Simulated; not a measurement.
# Fe2Se8Sc3, r2SCAN: a self-consistent calculation at fixed positions

Program: an electronic-structure code (development build), plane waves with its own PAW datasets. The cell is a crystal's, with a point defect. It was generated, and needn't be a real material.

## Input

Lengths are in Å, energies in eV and positions fractional. Keys for the starting density, mixing and convergence are left out.

```yaml
crystal:
  lattice:
    - [0.090737, 5.605261, 5.460588]
    - [5.330657, 0.068575, 5.48275]
    - [5.36459, 5.661356, 0.034642]
  atoms:
    - { symbol: Fe, position: [0.127689, 0.117938, 0.124324], spin: 4.0 }
    - { symbol: Fe, position: [0.867866, 0.880079, 0.879217], spin: 4.0 }
    - { symbol: Se, position: [0.255593, 0.255846, 0.257569] }
    - { symbol: Se, position: [0.270753, 0.743122, 0.743991] }
    - { symbol: Se, position: [0.255285, 0.253331, 0.741773] }
    - { symbol: Se, position: [0.747118, 0.265204, 0.742533] }
    - { symbol: Se, position: [0.735424, 0.254817, 0.258937] }
    - { symbol: Se, position: [0.744126, 0.742258, 0.743035] }
    - { symbol: Se, position: [0.251559, 0.734589, 0.259851] }
    - { symbol: Se, position: [0.748893, 0.747441, 0.261726] }
    - { symbol: Sc, position: [0.994831, 0.500733, 0.50204] }
    - { symbol: Sc, position: [0.503226, 0.504262, 0.994059] }
    - { symbol: Sc, position: [0.497871, 0.008629, 0.496266] }
kpoints:
  mp_grid: { grid: [3, 3, 3], shift: [0.5, 0.0, 0.5] }
magnetization:
  spin_polarized: true
scf:
  occupations: { method: cold, width: 0.0115 }
hamiltonian:
  pseudopotentials: { kind: paw }
  xc: r2scan
total_charge: 2
basis:
  ecutwfc: 500
```

## Result

- Free energy: -59246.7989 eV per cell, -4557.4461 eV per atom (its zero depends on the PAW datasets)
- Energy extrapolated to zero smearing: -59246.7989 eV per cell
- Valence electrons: 191
- k-points at the start of the run: 14
- Spin: collinear
- Total spin moment of the cell: about 7.0 μB

Electrons near each atom are the smooth valence density's integral over a sphere (radii in Å: Fe 1.40, Se 1.40, Sc 1.40). The spheres may overlap, only waves up to 11 Å⁻¹ are summed, and the values aren't ionic charges. The spin moments are the program's own, from other spheres that don't overlap.

| Atom | Electrons | Spin moment, μB |
|---|---|---|
| Fe 1 | 15.05 | 3.63 |
| Fe 2 | 15.01 | 3.67 |
| Se 3 | 15.13 | 0.04 |
| Se 4 | 14.89 | -0.19 |
| Se 5 | 14.95 | -0.13 |
| Se 6 | 15.00 | -0.06 |
| Se 7 | 14.92 | -0.17 |
| Se 8 | 15.16 | 0.04 |
| Se 9 | 14.98 | -0.09 |
| Se 10 | 14.96 | -0.12 |
| Sc 11 | 9.50 | 0.08 |
| Sc 12 | 9.48 | 0.08 |
| Sc 13 | 9.49 | 0.09 |

Long-wave Fourier components of the smooth valence density, as its integral over the cell times exp(-iG·r), in electrons:

| h k l | d, Å | Re | Im |
|---|---|---|---|
| 1 1 1 | 6.366 | 13.8 | -0.31 |
| 0 0 1 | 6.311 | 5.38 | 0.06 |
| 0 1 0 | 6.260 | 6.30 | -0.10 |
| 1 0 0 | 6.224 | 5.28 | 0.70 |
| 1 0 1 | 5.598 | -9.39 | -1.38 |
| 1 1 0 | 5.454 | -8.73 | -0.29 |
| 0 1 1 | 5.301 | -7.12 | -0.60 |
| 2 1 1 | 3.910 | -33.2 | 0.10 |
| 0 1 -1 | 3.902 | 18.0 | 1.76 |
| 1 1 2 | 3.894 | -32.9 | 0.38 |
| 1 2 1 | 3.821 | -32.7 | 0.60 |
| 1 -1 0 | 3.806 | 17.9 | -0.38 |
| 1 0 -1 | 3.781 | 18.0 | 1.31 |
| 2 1 2 | 3.377 | -24.1 | -0.58 |

This state isn't known to be the ground state.
